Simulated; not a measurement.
# Pr2As2Ge2, a composed functional: a self-consistent calculation at fixed positions

Program: an electronic-structure code (development build), plane waves with its own PAW datasets. The cell is a known structure type with other elements put in, then strained and with its atoms displaced. It was generated, and needn't be a real material.

## Input

Lengths are in Å, energies in eV and positions fractional. Keys for the starting density, mixing and convergence are left out.

```yaml
crystal:
  lattice:
    - [-0.15612, 4.08284, 0.101763]
    - [4.478728, -0.15612, -0.048057]
    - [2.244014, 1.788216, -7.720349]
  atoms:
    - { symbol: Pr, position: [0.556557, 0.620069, 0.844927] }
    - { symbol: Pr, position: [0.300382, 0.872577, 0.358248] }
    - { symbol: As, position: [0.172264, 0.122853, 0.66655] }
    - { symbol: As, position: [0.974378, 0.445428, 0.122071] }
    - { symbol: Ge, position: [0.987756, 0.008669, 0.025869] }
    - { symbol: Ge, position: [0.691006, 0.177011, 0.46325] }
kpoints:
  mp_grid: { grid: [5, 4, 3], shift: [0.0, 0.0, 0.5] }
magnetization:
  spin_polarized: false
scf:
  occupations: { method: fermi_dirac }
  lower_state_search: "off"
hamiltonian:
  pseudopotentials: { kind: paw }
  xc:
    exchange: { pbe: { weight: 1.0, kappa: 0.769, mu: 0.1532 } }
    correlation: { pbe: { weight: 1.0, beta: 0.0828 } }
basis:
  ecutwfc: 420
```

## Result

- Free energy: -31867.9652 eV per cell, -5311.3275 eV per atom (its zero depends on the PAW datasets)
- Energy extrapolated to zero smearing: -31867.5560 eV per cell
- Valence electrons: 84
- k-points at the start of the run: 31
- Spin: not polarised

Electrons near each atom are the smooth valence density's integral over a sphere (radii in Å: Pr 1.40, As 1.40, Ge 1.40). The spheres may overlap, only waves up to 11 Å⁻¹ are summed, and the values aren't ionic charges.

| Atom | Electrons |
|---|---|
| Pr 1 | 10.40 |
| Pr 2 | 10.55 |
| As 3 | 14.10 |
| As 4 | 14.27 |
| Ge 5 | 13.11 |
| Ge 6 | 13.19 |

Long-wave Fourier components of the smooth valence density, as its integral over the cell times exp(-iG·r), in electrons:

| h k l | d, Å | Re | Im |
|---|---|---|---|
| 0 0 1 | 7.739 | 2.50 | -2.17 |
| 0 1 1 | 4.315 | -11.4 | 13.0 |
| 0 1 0 | 4.272 | 13.6 | -11.8 |
| 1 0 0 | 3.983 | 14.4 | -1.95 |
| 1 0 1 | 3.894 | 22.7 | -4.80 |
| 0 0 2 | 3.870 | 10.6 | -5.79 |
| 0 1 2 | 3.410 | -4.61 | -5.48 |
| 0 1 -1 | 3.347 | -12.7 | 5.50 |
| 1 0 -1 | 3.271 | 11.3 | 9.46 |
| 1 0 2 | 3.127 | -0.17 | -12.1 |
| 1 -1 0 | 3.124 | -0.25 | 0.58 |
| 1 -1 -1 | 2.947 | 12.1 | -17.5 |
| 1 1 1 | 2.907 | 4.93 | -4.33 |
| 1 -1 1 | 2.849 | 13.0 | 28.5 |

This state isn't known to be the ground state.
